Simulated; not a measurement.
# Ni5Sc, PBE: a self-consistent calculation at fixed positions

Program: an electronic-structure code (development build), plane waves with its own PAW datasets. The cell matches entry 1523295 of the Crystallography Open Database, at 1.040 times its volume per atom.

## Input

Lengths are in Å, energies in eV and positions fractional. Keys for the starting density, mixing and convergence are left out.

```yaml
crystal:
  lattice:
    - [4.75177601, 0.0, 0.0]
    - [-2.375888, 4.1151596, 0.0]
    - [0.0, 0.0, 3.93819901]
  atoms:
    - { symbol: Ni, position: [0.5, 0.0, 0.5], spin: 2, spin_axis: [-0.00792, 0.9432, -0.33213] }
    - { symbol: Ni, position: [0.5, 0.5, 0.5], spin: 2, spin_axis: [-0.32006, 0.5015, 0.80378] }
    - { symbol: Ni, position: [0.0, 0.5, 0.5], spin: 2, spin_axis: [0.33573, -0.67407, -0.65797] }
    - { symbol: Sc, position: [0.0, 0.0, 0.0] }
    - { symbol: Ni, position: [0.3333, 0.6667, 0.0], spin: 2, spin_axis: [0.02871, 0.35462, -0.93457] }
    - { symbol: Ni, position: [0.6666, 0.3333, 0.0], spin: 2, spin_axis: [-0.52927, -0.49458, 0.68939] }
kpoints:
  mp_grid: { grid: [5, 5, 5], shift: [0.0, 0.0, 0.0] }
magnetization:
  noncollinear: true
  spin_orbit: false
scf:
  occupations: { method: gaussian, width: 0.1505 }
hamiltonian:
  pseudopotentials: { kind: paw }
  xc: pbe
basis:
  ecutwfc: 420
```

## Result

- Free energy: -31336.1213 eV per cell, -5222.6869 eV per atom (its zero depends on the PAW datasets)
- Energy extrapolated to zero smearing: -31336.0686 eV per cell
- Valence electrons: 101
- k-points at the start of the run: 75
- Spin: spinor wavefunctions, with every site's spin moment under 0.01 μB

Electrons near each atom are the smooth valence density's integral over a sphere (radii in Å: Ni 1.38, Sc 1.40). The spheres may overlap, only waves up to 11 Å⁻¹ are summed, and the values aren't ionic charges.

| Atom | Electrons |
|---|---|
| Ni 1 | 17.89 |
| Ni 2 | 17.90 |
| Ni 3 | 17.90 |
| Sc 4 | 9.57 |
| Ni 5 | 17.90 |
| Ni 6 | 17.90 |

Long-wave Fourier components of the smooth valence density, as its integral over the cell times exp(-iG·r), in electrons:

| h k l | d, Å | Re | Im |
|---|---|---|---|
| 0 1 0 | 4.115 | -22.9 | 0.00 |
| 1 0 0 | 4.115 | -22.9 | 0.00 |
| 1 -1 0 | 4.115 | -22.9 | 0.00 |
| 0 0 1 | 3.938 | -7.42 | 0.00 |
| 0 1 1 | 2.845 | 6.00 | 0.00 |
| 0 1 -1 | 2.845 | 6.00 | 0.00 |
| 1 0 1 | 2.845 | 5.99 | 0.00 |
| 1 0 -1 | 2.845 | 5.99 | 0.00 |
| 1 -1 1 | 2.845 | 5.99 | 0.00 |
| 1 -1 -1 | 2.845 | 5.99 | 0.00 |
| 1 1 0 | 2.376 | 16.8 | 0.01 |
| 1 -2 0 | 2.376 | 16.8 | 0.01 |
| 2 -1 0 | 2.376 | 16.8 | 0.01 |
| 0 2 0 | 2.058 | 25.5 | 0.00 |

This state isn't known to be the ground state.
